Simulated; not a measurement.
# Rh2Si2Co, PBE: a self-consistent calculation at fixed positions

Program: an electronic-structure code (development build), plane waves with its own PAW datasets. The cell is a known structure type with other elements put in, then strained and with its atoms displaced. It was generated, and needn't be a real material.

## Input

Lengths are in Å, energies in eV and positions fractional. Keys for the starting density, mixing and convergence are left out.

```yaml
crystal:
  lattice:
    - [-0.061458, 3.627094, 0.037363]
    - [3.750465, -0.061458, -0.006828]
    - [1.852889, 1.736929, -4.442055]
  atoms:
    - { symbol: Rh, position: [0.757994, 0.245114, 0.500647] }
    - { symbol: Rh, position: [0.228989, 0.728679, 0.507268] }
    - { symbol: Si, position: [0.370142, 0.38006, 0.241059] }
    - { symbol: Si, position: [0.627834, 0.61629, 0.738015] }
    - { symbol: Co, position: [0.967025, 0.012556, 0.997681] }
kpoints:
  mp_grid: { grid: [5, 5, 4], shift: [0.0, 0.0, 0.5] }
magnetization:
  spin_polarized: false
scf:
  occupations: { method: fermi_dirac }
  lower_state_search: "off"
hamiltonian:
  pseudopotentials: { kind: paw }
  xc: pbe
basis:
  ecutwfc: 420
```

## Result

- Free energy: -19201.9929 eV per cell, -3840.3986 eV per atom (its zero depends on the PAW datasets)
- Energy extrapolated to zero smearing: -19201.9020 eV per cell
- Valence electrons: 59
- k-points at the start of the run: 50
- Spin: not polarised

Electrons near each atom are the smooth valence density's integral over a sphere (radii in Å: Rh 1.40, Si 1.40, Co 1.39). The spheres may overlap, only waves up to 11 Å⁻¹ are summed, and the values aren't ionic charges.

| Atom | Electrons |
|---|---|
| Rh 1 | 17.40 |
| Rh 2 | 17.42 |
| Si 3 | 4.92 |
| Si 4 | 5.42 |
| Co 5 | 16.40 |

Long-wave Fourier components of the smooth valence density, as its integral over the cell times exp(-iG·r), in electrons:

| h k l | d, Å | Re | Im |
|---|---|---|---|
| 0 0 1 | 4.457 | -12.6 | 0.90 |
| 0 1 1 | 3.460 | 12.1 | -1.00 |
| 0 1 0 | 3.452 | 9.87 | -1.19 |
| 1 0 0 | 3.382 | 13.2 | 2.84 |
| 1 0 1 | 3.334 | 9.21 | 2.75 |
| 1 -1 0 | 2.650 | -6.39 | 4.13 |
| 1 1 1 | 2.564 | -5.59 | -0.06 |
| 0 1 2 | 2.332 | 11.3 | -0.47 |
| 0 1 -1 | 2.325 | 12.6 | -0.91 |
| 1 0 -1 | 2.321 | 9.35 | 1.93 |
| 1 -1 -1 | 2.295 | 26.4 | 2.60 |
| 1 0 2 | 2.275 | 11.6 | 2.55 |
| 1 -1 1 | 2.261 | 26.0 | 2.09 |
| 1 1 0 | 2.234 | 25.7 | 3.23 |

This state isn't known to be the ground state.
